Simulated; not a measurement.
# LaIn3Zr, r2SCAN: a self-consistent calculation at fixed positions

Program: an electronic-structure code (development build), plane waves with its own PAW datasets. The cell is a known structure type with other elements put in, at an estimated volume, with no exact symmetry. It was generated, and needn't be a real material.

## Input

Lengths are in Å, energies in eV and positions fractional. Keys for the starting density, mixing and convergence are left out.

```yaml
crystal:
  lattice:
    - [-0.10761245, 4.64689615, 0.05191831]
    - [4.6731649, -0.10761245, 0.04523533]
    - [2.22186561, 2.19973247, -6.35773259]
  atoms:
    - { symbol: La, position: [0.961111, 0.014196, 0.027231] }
    - { symbol: In, position: [0.6385, 0.606654, 0.778277] }
    - { symbol: In, position: [0.416823, 0.407616, 0.190493] }
    - { symbol: In, position: [0.750013, 0.250443, 0.514442] }
    - { symbol: Zr, position: [0.216007, 0.781212, 0.491818] }
kpoints:
  mp_grid: { grid: [4, 4, 3], shift: [0.0, 0.0, 0.0] }
magnetization:
  spin_polarized: false
scf:
  occupations: { method: fermi_dirac }
  lower_state_search: "off"
hamiltonian:
  pseudopotentials: { kind: paw }
  xc: r2scan
basis:
  ecutwfc: 500
```

## Result

- Free energy: -27296.8831 eV per cell, -5459.3766 eV per atom (its zero depends on the PAW datasets)
- Energy extrapolated to zero smearing: -27296.8383 eV per cell
- Valence electrons: 62
- k-points at the start of the run: 26
- Spin: not polarised

Electrons near each atom are the smooth valence density's integral over a sphere (radii in Å: La 1.40, In 1.40, Zr 1.40). The spheres may overlap, only waves up to 11 Å⁻¹ are summed, and the values aren't ionic charges.

| Atom | Electrons |
|---|---|
| La 1 | 8.11 |
| In 2 | 11.71 |
| In 3 | 11.66 |
| In 4 | 11.50 |
| Zr 5 | 9.88 |

Long-wave Fourier components of the smooth valence density, as its integral over the cell times exp(-iG·r), in electrons:

| h k l | d, Å | Re | Im |
|---|---|---|---|
| 0 0 1 | 6.404 | -6.80 | -0.35 |
| 0 1 0 | 4.415 | -7.94 | -1.52 |
| 1 0 0 | 4.397 | -6.87 | 5.87 |
| 0 1 1 | 4.359 | -9.49 | -0.94 |
| 1 0 1 | 4.333 | -12.9 | -0.05 |
| 1 -1 0 | 3.371 | 6.54 | -3.29 |
| 1 1 1 | 3.218 | 6.03 | -1.71 |
| 0 0 2 | 3.202 | 4.68 | -4.97 |
| 0 1 -1 | 3.183 | 7.47 | 1.65 |
| 1 0 -1 | 3.179 | 9.89 | -1.97 |
| 0 1 2 | 3.120 | 8.86 | -2.63 |
| 1 0 2 | 3.107 | 12.4 | 1.77 |
| 1 -1 -1 | 2.986 | 19.3 | 3.93 |
| 1 -1 1 | 2.981 | 21.6 | 2.42 |

This state isn't known to be the ground state.
